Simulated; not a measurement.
# La3Cd3Tl3, a composed functional: a self-consistent calculation at fixed positions

Program: an electronic-structure code (development build), plane waves with its own PAW datasets. The cell is a known structure type with other elements put in, then strained and with its atoms displaced. It was generated, and needn't be a real material.

## Input

Lengths are in Å, energies in eV and positions fractional. Keys for the starting density, mixing and convergence are left out.

```yaml
crystal:
  lattice:
    - [8.265135, -0.150434, -0.033878]
    - [-4.262847, 7.369856, 0.080907]
    - [-0.017328, 0.037781, 4.227529]
  atoms:
    - { symbol: La, position: [0.580653, 0.997896, 0.503908] }
    - { symbol: La, position: [0.431228, 0.444416, 0.452061] }
    - { symbol: La, position: [0.021432, 0.600142, 0.480309] }
    - { symbol: Cd, position: [0.984027, 0.976715, 0.49375] }
    - { symbol: Tl, position: [0.272569, 0.014433, 0.958266] }
    - { symbol: Tl, position: [0.72345, 0.727438, 0.011159] }
    - { symbol: Tl, position: [0.9931, 0.21521, 0.034168] }
    - { symbol: Cd, position: [0.327708, 0.665319, 0.989411] }
    - { symbol: Cd, position: [0.645969, 0.307219, 0.992777] }
kpoints:
  mp_grid: { grid: [3, 3, 4], shift: [0.0, 0.5, 0.0] }
magnetization:
  spin_polarized: false
scf:
  occupations: { method: fermi_dirac }
  lower_state_search: "off"
hamiltonian:
  pseudopotentials: { kind: paw }
  xc: { exchange: b88, correlation: pbe }
basis:
  ecutwfc: 420
```

## Result

- Free energy: -78106.4849 eV per cell, -8678.4983 eV per atom (its zero depends on the PAW datasets)
- Energy extrapolated to zero smearing: -78106.3732 eV per cell
- Valence electrons: 132
- k-points at the start of the run: 19
- Spin: not polarised

Electrons near each atom are the smooth valence density's integral over a sphere (radii in Å: La 1.40, Cd 1.40, Tl 1.40). The spheres may overlap, only waves up to 11 Å⁻¹ are summed, and the values aren't ionic charges.

| Atom | Electrons |
|---|---|
| La 1 | 8.21 |
| La 2 | 8.22 |
| La 3 | 8.17 |
| Cd 4 | 18.83 |
| Tl 5 | 11.37 |
| Tl 6 | 11.40 |
| Tl 7 | 11.33 |
| Cd 8 | 18.91 |
| Cd 9 | 18.85 |

Long-wave Fourier components of the smooth valence density, as its integral over the cell times exp(-iG·r), in electrons:

| h k l | d, Å | Re | Im |
|---|---|---|---|
| 1 -1 0 | 7.301 | 5.16 | 0.31 |
| 0 1 0 | 7.290 | 8.00 | 2.78 |
| 1 0 0 | 7.079 | -0.69 | 0.04 |
| 1 -2 0 | 4.256 | 29.9 | -10.4 |
| 0 0 1 | 4.227 | 24.8 | -1.57 |
| 2 -1 0 | 4.130 | 30.6 | 12.7 |
| 1 1 0 | 4.125 | 33.0 | 0.21 |
| 0 1 1 | 3.685 | -16.9 | -2.56 |
| 1 -1 -1 | 3.683 | -20.9 | 4.01 |
| 2 -2 0 | 3.651 | 4.50 | 3.53 |
| 0 2 0 | 3.645 | -0.68 | -7.80 |
| 1 -1 1 | 3.634 | -14.1 | -3.22 |
| 1 0 1 | 3.632 | -19.1 | -4.75 |
| 0 1 -1 | 3.629 | -14.3 | -7.90 |

This state isn't known to be the ground state.
